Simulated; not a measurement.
# O4ClSmBi2, a composed functional: a self-consistent calculation at fixed positions

Program: an electronic-structure code (development build), plane waves with its own PAW datasets. The cell is a crystal's, with a point defect. It was generated, and needn't be a real material.

## Input

Lengths are in Å, energies in eV and positions fractional. Keys for the starting density, mixing and convergence are left out.

```yaml
crystal:
  lattice:
    - [3.938606, 0.001779, 0.01096]
    - [0.001779, 3.920561, -0.015937]
    - [0.025235, -0.036693, 9.122709]
  atoms:
    - { symbol: O, position: [0.537657, 0.997277, 0.823875] }
    - { symbol: Cl, position: [0.986298, 0.513874, 0.849402] }
    - { symbol: O, position: [0.525314, 0.042545, 0.140936] }
    - { symbol: O, position: [0.007956, 0.507472, 0.168764] }
    - { symbol: Sm, position: [0.968965, 0.9874, 0.002361] }
    - { symbol: O, position: [0.024313, 0.982735, 0.496446] }
    - { symbol: Bi, position: [0.539989, 0.481069, 0.706113] }
    - { symbol: Bi, position: [0.49826, 0.485226, 0.276016] }
kpoints:
  mp_grid: { grid: [5, 5, 2], shift: [0.0, 0.5, 0.5] }
magnetization:
  spin_polarized: false
scf:
  occupations: { method: cold, width: 0.0218 }
  lower_state_search: standard
hamiltonian:
  pseudopotentials: { kind: paw }
  xc: { exchange: r2scan, correlation: pbe }
basis:
  ecutwfc: 500
```

## Result

- Free energy: -36426.2960 eV per cell, -4553.2870 eV per atom (its zero depends on the PAW datasets)
- Valence electrons: 77
- Spin: not polarised

Electrons near each atom are the smooth valence density's integral over a sphere (radii in Å: O 0.95, Cl 1.28, Sm 1.40, Bi 1.40). The spheres may overlap, only waves up to 11 Å⁻¹ are summed, and the values aren't ionic charges.

| Atom | Electrons |
|---|---|
| O 1 | 5.74 |
| Cl 2 | 6.84 |
| O 3 | 5.77 |
| O 4 | 5.75 |
| Sm 5 | 14.00 |
| O 6 | 5.35 |
| Bi 7 | 12.85 |
| Bi 8 | 12.65 |

Long-wave Fourier components of the smooth valence density, as its integral over the cell times exp(-iG·r), in electrons:

| h k l | d, Å | Re | Im |
|---|---|---|---|
| 0 0 1 | 9.122 | 15.7 | 0.09 |
| 0 0 2 | 4.561 | -10.8 | -2.99 |
| 1 0 0 | 3.939 | -3.83 | 5.82 |
| 0 1 0 | 3.921 | -3.06 | -1.25 |
| 1 0 1 | 3.623 | 5.45 | 2.08 |
| 0 1 -1 | 3.612 | 10.5 | -1.47 |
| 1 0 -1 | 3.609 | 11.9 | 4.47 |
| 0 1 1 | 3.591 | 8.57 | 1.87 |
| 0 0 3 | 3.041 | -2.79 | -0.72 |
| 1 0 2 | 2.989 | 27.2 | 0.38 |
| 0 1 -2 | 2.985 | 28.5 | 1.17 |
| 1 0 -2 | 2.973 | 26.3 | -3.01 |
| 0 1 2 | 2.961 | 25.0 | 3.96 |
| 1 1 0 | 2.780 | 10.6 | 4.94 |

This state isn't known to be the ground state.
